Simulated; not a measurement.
# Ag2Sb2Li4Cl, PBE: a self-consistent calculation at fixed positions

Program: an electronic-structure code (development build), plane waves with its own PAW datasets. The cell is a crystal's, with a point defect. It was generated, and needn't be a real material.

## Input

Lengths are in Å, energies in eV and positions fractional. Keys for the starting density, mixing and convergence are left out.

```yaml
crystal:
  lattice:
    - [-3.444049, 6.943634, 3.458141]
    - [3.458903, -0.00429, 3.481575]
    - [3.442703, 3.465189, 0.01191]
  atoms:
    - { symbol: Ag, position: [0.374691, 0.120255, 0.743745] }
    - { symbol: Ag, position: [0.878417, 0.624517, 0.752987] }
    - { symbol: Sb, position: [0.002018, 0.000328, 0.998879] }
    - { symbol: Sb, position: [0.507674, 0.497722, 0.005449] }
    - { symbol: Li, position: [0.126274, 0.369265, 0.240183] }
    - { symbol: Li, position: [0.628335, 0.886053, 0.243592] }
    - { symbol: Li, position: [0.247301, 0.735113, 0.516359] }
    - { symbol: Li, position: [0.751427, 0.253675, 0.49879] }
    - { symbol: Cl, position: [0.301704, 0.653316, 0.169229] }
kpoints:
  mp_grid: { grid: [3, 4, 5], shift: [0.5, 0.0, 0.0] }
magnetization:
  spin_polarized: false
scf:
  occupations: { method: fermi_dirac }
  lower_state_search: "off"
hamiltonian:
  pseudopotentials: { kind: paw }
  xc: pbe
total_charge: 1
basis:
  ecutwfc: 420
```

## Result

- Free energy: -30055.1930 eV per cell, -3339.4659 eV per atom (its zero depends on the PAW datasets)
- Energy extrapolated to zero smearing: -30055.1781 eV per cell
- Valence electrons: 86
- k-points at the start of the run: 31
- Spin: not polarised

Electrons near each atom are the smooth valence density's integral over a sphere (radii in Å: Ag 1.40, Sb 1.40, Li 1.40, Cl 1.28). The spheres may overlap, only waves up to 11 Å⁻¹ are summed, and the values aren't ionic charges.

| Atom | Electrons |
|---|---|
| Ag 1 | 18.28 |
| Ag 2 | 17.92 |
| Sb 3 | 13.01 |
| Sb 4 | 13.50 |
| Li 5 | 3.35 |
| Li 6 | 2.50 |
| Li 7 | 3.32 |
| Li 8 | 2.41 |
| Cl 9 | 7.01 |

Long-wave Fourier components of the smooth valence density, as its integral over the cell times exp(-iG·r), in electrons:

| h k l | d, Å | Re | Im |
|---|---|---|---|
| 1 0 0 | 7.984 | -1.49 | -5.71 |
| 0 1 0 | 4.191 | -2.54 | 3.86 |
| 1 0 1 | 4.176 | -3.52 | 0.86 |
| 0 1 1 | 4.167 | 1.04 | 5.23 |
| 1 -1 0 | 4.010 | 14.0 | -22.5 |
| 1 1 1 | 4.003 | 21.2 | -29.7 |
| 2 0 0 | 3.992 | 14.2 | 27.0 |
| 0 0 1 | 3.985 | 19.5 | 21.3 |
| 1 1 0 | 3.470 | -4.06 | 0.82 |
| 2 0 1 | 3.470 | -7.44 | 2.65 |
| 1 -1 -1 | 3.447 | -11.8 | 0.15 |
| 2 1 1 | 3.185 | -4.79 | -1.83 |
| 2 -1 0 | 3.181 | 3.61 | 1.81 |
| 1 0 -1 | 3.163 | 2.70 | -2.42 |

This state isn't known to be the ground state.
